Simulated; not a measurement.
# ThSb, HSE06: a self-consistent calculation at fixed positions

Program: an electronic-structure code (development build), plane waves with its own PAW datasets. The cell is a known structure type with other elements put in, then strained and with its atoms displaced. It was generated, and needn't be a real material.

## Input

Lengths are in Å, energies in eV and positions fractional. Keys for the starting density, mixing and convergence are left out.

```yaml
crystal:
  lattice:
    - [-0.020304, 3.323943, 3.299986]
    - [3.391998, -0.111266, 3.390949]
    - [3.240208, 3.263115, 0.040523]
  atoms:
    - { symbol: Th, position: [0.995139, 0.014931, 0.010459] }
    - { symbol: Sb, position: [0.469876, 0.495379, 0.533244] }
kpoints:
  mp_grid: { grid: [3, 3, 3], shift: [0, 0, 0] }
magnetization:
  spin_polarized: false
scf:
  occupations: { method: gaussian, width: 0.2461 }
hamiltonian:
  pseudopotentials: { kind: paw }
  xc: hse06
basis:
  ecutwfc: 420
```

## Result

The hybrid ran on the mesh above. Its free energy and density were then corrected to a 5×5×5 mesh, by adding the change that a PBE run showed between the two meshes.

- Free energy: -19726.4568 eV per cell, -9863.2284 eV per atom (its zero depends on the PAW datasets)
- Valence electrons: 27
- k-points at the start of the run: 14
- Spin: not polarised

Electrons near each atom are the smooth valence density's integral over a sphere (radii in Å: Th 1.40, Sb 1.40). The spheres may overlap, only waves up to 11 Å⁻¹ are summed, and the values aren't ionic charges.

| Atom | Electrons |
|---|---|
| Th 1 | 8.32 |
| Sb 2 | 13.21 |

Long-wave Fourier components of the smooth valence density, as its integral over the cell times exp(-iG·r), in electrons:

| h k l | d, Å | Re | Im |
|---|---|---|---|
| 0 1 0 | 3.985 | -5.08 | -0.88 |
| 1 0 0 | 3.843 | -4.90 | -1.85 |
| 1 1 1 | 3.813 | -5.15 | -0.82 |
| 0 0 1 | 3.750 | -4.89 | 1.84 |
| 1 0 1 | 3.346 | 14.2 | -0.35 |
| 1 1 0 | 3.323 | 13.8 | 1.79 |
| 0 1 1 | 3.321 | 13.8 | -2.43 |
| 1 -1 0 | 2.420 | 9.32 | 1.43 |
| 1 2 1 | 2.396 | 9.21 | -0.19 |
| 0 1 -1 | 2.374 | 8.95 | 1.62 |
| 2 1 1 | 2.342 | 8.81 | 1.19 |
| 1 0 -1 | 2.305 | 8.19 | 2.84 |
| 1 1 2 | 2.299 | 8.56 | -1.72 |
| 1 -1 1 | 2.059 | -4.71 | 0.39 |

This state isn't known to be the ground state.
